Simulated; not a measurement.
# Sr2SbTbO6, a composed functional: a self-consistent calculation at fixed positions

Program: an electronic-structure code (development build), plane waves with its own PAW datasets. The cell is a known structure type with other elements put in, then strained and with its atoms displaced. It was generated, and needn't be a real material.

## Input

Lengths are in Å, energies in eV and positions fractional. Keys for the starting density, mixing and convergence are left out.

```yaml
crystal:
  lattice:
    - [0.014469, 5.667139, 0.022581]
    - [5.687349, 0.014469, -0.020465]
    - [2.865795, 2.824379, -4.137602]
  atoms:
    - { symbol: Sr, position: [0.261803, 0.749504, 0.465572] }
    - { symbol: Sr, position: [0.772788, 0.270157, 0.482532] }
    - { symbol: Sb, position: [0.995169, 0.014012, 0.988948] }
    - { symbol: Tb, position: [0.500879, 0.495136, 0.002591] }
    - { symbol: O, position: [0.77464, 0.76495, 0.47233] }
    - { symbol: O, position: [0.222073, 0.216288, 0.550592] }
    - { symbol: O, position: [0.235938, 0.235155, 0.991055] }
    - { symbol: O, position: [0.260436, 0.775607, 0.960581] }
    - { symbol: O, position: [0.780488, 0.773727, 0.950468] }
    - { symbol: O, position: [0.764321, 0.268736, 0.943223] }
kpoints:
  mp_grid: { grid: [4, 4, 4], shift: [0.5, 0.5, 0.5] }
magnetization:
  spin_polarized: false
scf:
  occupations: { method: fermi_dirac }
  lower_state_search: "off"
hamiltonian:
  pseudopotentials: { kind: paw }
  xc: { exchange: { pbe: 0.83, rpw86: 0.17 }, correlation: pbe }
basis:
  ecutwfc: 420
```

## Result

- Free energy: -26962.4059 eV per cell, -2696.2406 eV per atom (its zero depends on the PAW datasets)
- Energy extrapolated to zero smearing: -26962.0022 eV per cell
- Valence electrons: 90
- k-points at the start of the run: 32
- Spin: not polarised

Electrons near each atom are the smooth valence density's integral over a sphere (radii in Å: Sr 1.40, Sb 1.40, Tb 1.40, O 0.95). The spheres may overlap, only waves up to 11 Å⁻¹ are summed, and the values aren't ionic charges.

| Atom | Electrons |
|---|---|
| Sr 1 | 8.01 |
| Sr 2 | 8.02 |
| Sb 3 | 14.51 |
| Tb 4 | 17.62 |
| O 5 | 5.73 |
| O 6 | 5.85 |
| O 7 | 5.82 |
| O 8 | 5.76 |
| O 9 | 5.78 |
| O 10 | 5.84 |

Long-wave Fourier components of the smooth valence density, as its integral over the cell times exp(-iG·r), in electrons:

| h k l | d, Å | Re | Im |
|---|---|---|---|
| 0 1 1 | 4.703 | -0.22 | -0.09 |
| 1 0 0 | 4.694 | 0.34 | 0.25 |
| 0 1 0 | 4.672 | -1.29 | -1.34 |
| 1 0 1 | 4.659 | -4.30 | 1.21 |
| 0 0 1 | 4.138 | 22.7 | 4.28 |
| 1 1 1 | 4.025 | 23.0 | 0.13 |
| 1 -1 0 | 4.004 | 22.7 | -0.07 |
| 1 -1 -1 | 2.893 | 19.8 | -1.50 |
| 1 1 0 | 2.886 | 20.1 | -3.49 |
| 1 1 2 | 2.885 | 19.2 | 3.37 |
| 1 -1 1 | 2.862 | 20.0 | 1.24 |
| 0 2 1 | 2.844 | 19.3 | -0.99 |
| 2 0 1 | 2.833 | 19.4 | -2.11 |
| 0 1 2 | 2.489 | -6.33 | 0.38 |

This state isn't known to be the ground state.
